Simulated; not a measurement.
# P2I4, PBE: a self-consistent calculation at fixed positions

Program: an electronic-structure code (development build), plane waves with its own PAW datasets. The cell matches entry 2004493 of the Crystallography Open Database, at 1.030 times its volume per atom.

## Input

Lengths are in Å, energies in eV and positions fractional. Keys for the starting density, mixing and convergence are left out.

```yaml
crystal:
  lattice:
    - [4.504924, 0.0, 0.0]
    - [1.017026, 7.040274, 0.0]
    - [2.063429, 0.906741, 7.067651]
  atoms:
    - { symbol: P, position: [0.607, 0.1395, 0.9628] }
    - { symbol: P, position: [0.393, 0.8605, 0.0372] }
    - { symbol: I, position: [0.44239, 0.22834, 0.66245] }
    - { symbol: I, position: [0.55761, 0.77166, 0.33755] }
    - { symbol: I, position: [0.18239, 0.3085, 0.19424] }
    - { symbol: I, position: [0.81761, 0.6915, 0.80576] }
kpoints:
  mp_grid: { grid: [4, 3, 3], shift: [0.0, 0.0, 0.0] }
magnetization:
  spin_polarized: false
scf:
  occupations: { method: fermi_dirac }
  lower_state_search: "off"
hamiltonian:
  pseudopotentials: { kind: paw }
  xc: pbe
basis:
  ecutwfc: 420
```

## Result

- Free energy: -31563.2986 eV per cell, -5260.5498 eV per atom (its zero depends on the PAW datasets)
- Energy extrapolated to zero smearing: -31563.2985 eV per cell
- Valence electrons: 78
- k-points at the start of the run: 19
- Spin: not polarised

Electrons near each atom are the smooth valence density's integral over a sphere (radii in Å: P 1.39, I 1.40). The spheres may overlap, only waves up to 11 Å⁻¹ are summed, and the values aren't ionic charges.

| Atom | Electrons |
|---|---|
| P 1 | 4.44 |
| P 2 | 4.44 |
| I 3 | 15.07 |
| I 4 | 15.07 |
| I 5 | 15.07 |
| I 6 | 15.07 |

Long-wave Fourier components of the smooth valence density, as its integral over the cell times exp(-iG·r), in electrons:

| h k l | d, Å | Re | Im |
|---|---|---|---|
| 0 0 1 | 7.068 | 2.47 | 0.00 |
| 0 1 0 | 6.983 | -1.58 | 0.00 |
| 0 1 1 | 5.317 | -0.85 | 0.00 |
| 0 1 -1 | 4.679 | -1.67 | 0.00 |
| 1 0 0 | 4.304 | -17.9 | 0.00 |
| 1 0 1 | 4.195 | -3.08 | 0.00 |
| 1 1 1 | 3.914 | -23.2 | 0.00 |
| 1 1 0 | 3.846 | -35.6 | 0.00 |
| 0 0 2 | 3.534 | -23.9 | 0.00 |
| 1 -1 0 | 3.505 | 16.8 | 0.00 |
| 0 2 0 | 3.491 | -39.4 | 0.00 |
| 1 -1 1 | 3.345 | 31.9 | 0.00 |
| 0 1 2 | 3.328 | -24.1 | 0.00 |
| 1 0 -1 | 3.312 | 23.5 | 0.00 |

This state isn't known to be the ground state.
